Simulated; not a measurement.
# Mg3Sb2, a composed functional: a self-consistent calculation at fixed positions

Program: an electronic-structure code (development build), plane waves with its own PAW datasets. The cell matches entry 1539534 of the Crystallography Open Database, at 0.991 times its volume per atom.

## Input

Lengths are in Å, energies in eV and positions fractional. Keys for the starting density, mixing and convergence are left out.

```yaml
crystal:
  lattice:
    - [2.279634, 3.948437, 0.0]
    - [-2.279634, 3.948437, 0.0]
    - [0.0, 0.0, 7.207292]
  atoms:
    - { symbol: Mg, position: [0.0, 0.0, 0.0] }
    - { symbol: Sb, position: [0.3333, 0.3334, 0.235] }
    - { symbol: Sb, position: [0.6667, 0.6666, 0.765] }
    - { symbol: Mg, position: [0.3333, 0.3334, 0.63] }
    - { symbol: Mg, position: [0.6667, 0.6666, 0.37] }
kpoints:
  mp_grid: { grid: [3, 3, 2], shift: [0, 0, 0] }
magnetization:
  spin_polarized: false
scf:
  occupations: { method: fermi_dirac }
hamiltonian:
  pseudopotentials: { kind: paw }
  xc:
    exchange: pbe
    correlation: pbe
    exx: { coeff: 0.123, omega: 0.265 }
basis:
  ecutwfc: 420
```

## Result

The hybrid ran on the mesh above. Its free energy and density were then corrected to a 5×5×3 mesh, by adding the change that a PBE run showed between the two meshes.

- Free energy: -18746.9702 eV per cell, -3749.3940 eV per atom (its zero depends on the PAW datasets)
- Valence electrons: 60
- k-points at the start of the run: 8
- Spin: not polarised

Electrons near each atom are the smooth valence density's integral over a sphere (radii in Å: Mg 1.40, Sb 1.40). The spheres may overlap, only waves up to 11 Å⁻¹ are summed, and the values aren't ionic charges.

| Atom | Electrons |
|---|---|
| Mg 1 | 8.66 |
| Sb 2 | 13.30 |
| Sb 3 | 13.30 |
| Mg 4 | 8.96 |
| Mg 5 | 8.96 |

Long-wave Fourier components of the smooth valence density, as its integral over the cell times exp(-iG·r), in electrons:

| h k l | d, Å | Re | Im |
|---|---|---|---|
| 0 0 1 | 7.207 | -0.88 | 0.00 |
| 0 1 0 | 3.948 | -11.0 | 0.00 |
| 1 0 0 | 3.948 | -11.0 | 0.00 |
| 1 1 0 | 3.948 | -11.0 | 0.00 |
| 0 0 2 | 3.604 | -13.6 | 0.00 |
| 0 1 1 | 3.463 | 3.87 | 0.00 |
| 0 1 -1 | 3.463 | 19.4 | 0.00 |
| 1 0 1 | 3.463 | 3.86 | 0.00 |
| 1 0 -1 | 3.463 | 19.4 | 0.00 |
| 1 1 1 | 3.463 | 19.4 | 0.00 |
| 1 1 -1 | 3.463 | 3.86 | 0.00 |
| 0 1 2 | 2.662 | 0.77 | 0.00 |
| 0 1 -2 | 2.662 | 29.0 | 0.00 |
| 1 0 2 | 2.662 | 0.75 | 0.00 |

This state isn't known to be the ground state.
